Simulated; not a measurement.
# HfF6Rb2, r2SCAN: a self-consistent calculation at fixed positions

Program: an electronic-structure code (development build), plane waves with its own PAW datasets. The cell is strained, with displaced atoms. It was generated, and needn't be a real material.

## Input

Lengths are in Å, energies in eV and positions fractional. Keys for the starting density, mixing and convergence are left out.

```yaml
crystal:
  lattice:
    - [6.120935, 0.069171, 0.081701]
    - [-3.000564, 5.425553, 0.009474]
    - [0.064133, 0.045615, 4.713507]
  atoms:
    - { symbol: Hf, position: [0.014786, 0.988287, 0.00903] }
    - { symbol: F, position: [0.16025, 0.766305, 0.156255] }
    - { symbol: F, position: [0.180625, 0.339741, 0.191033] }
    - { symbol: F, position: [0.637751, 0.786984, 0.204063] }
    - { symbol: F, position: [0.861013, 0.174361, 0.794329] }
    - { symbol: F, position: [0.350663, 0.18585, 0.805645] }
    - { symbol: F, position: [0.836329, 0.654446, 0.810707] }
    - { symbol: Rb, position: [0.348851, 0.700757, 0.713293] }
    - { symbol: Rb, position: [0.70445, 0.329673, 0.379352] }
kpoints:
  mp_grid: { grid: [4, 4, 4], shift: [0.5, 0.5, 0.5] }
magnetization:
  spin_polarized: false
scf:
  occupations: { method: gaussian, width: 0.0771 }
  lower_state_search: "off"
hamiltonian:
  pseudopotentials: { kind: paw }
  xc: r2scan
basis:
  ecutwfc: 500
```

## Result

- Free energy: -27161.4715 eV per cell, -3017.9413 eV per atom (its zero depends on the PAW datasets)
- Energy extrapolated to zero smearing: -27161.4715 eV per cell
- Valence electrons: 86
- k-points at the start of the run: 32
- Spin: not polarised

Electrons near each atom are the smooth valence density's integral over a sphere (radii in Å: Hf 1.40, F 0.96, Rb 1.40). The spheres may overlap, only waves up to 11 Å⁻¹ are summed, and the values aren't ionic charges.

| Atom | Electrons |
|---|---|
| Hf 1 | 23.98 |
| F 2 | 6.75 |
| F 3 | 6.72 |
| F 4 | 6.71 |
| F 5 | 6.74 |
| F 6 | 6.74 |
| F 7 | 6.74 |
| Rb 8 | 7.49 |
| Rb 9 | 7.48 |

Long-wave Fourier components of the smooth valence density, as its integral over the cell times exp(-iG·r), in electrons:

| h k l | d, Å | Re | Im |
|---|---|---|---|
| 0 1 0 | 5.458 | 17.1 | 3.09 |
| 1 0 0 | 5.388 | 21.8 | -2.18 |
| 1 -1 0 | 5.288 | 18.7 | -1.72 |
| 0 0 1 | 4.712 | 29.4 | 1.26 |
| 1 0 1 | 3.605 | 21.1 | -7.34 |
| 0 1 1 | 3.600 | 24.8 | 7.17 |
| 1 -1 1 | 3.543 | 27.1 | -3.72 |
| 0 1 -1 | 3.535 | 17.0 | 3.13 |
| 1 -1 -1 | 3.494 | 18.4 | -1.54 |
| 1 0 -1 | 3.491 | 25.3 | -5.27 |
| 1 1 0 | 3.158 | 15.0 | -2.31 |
| 1 -2 0 | 3.098 | 15.3 | 0.11 |
| 2 -1 0 | 3.059 | 14.2 | -4.16 |
| 0 2 0 | 2.729 | -9.71 | -1.42 |

This state isn't known to be the ground state.
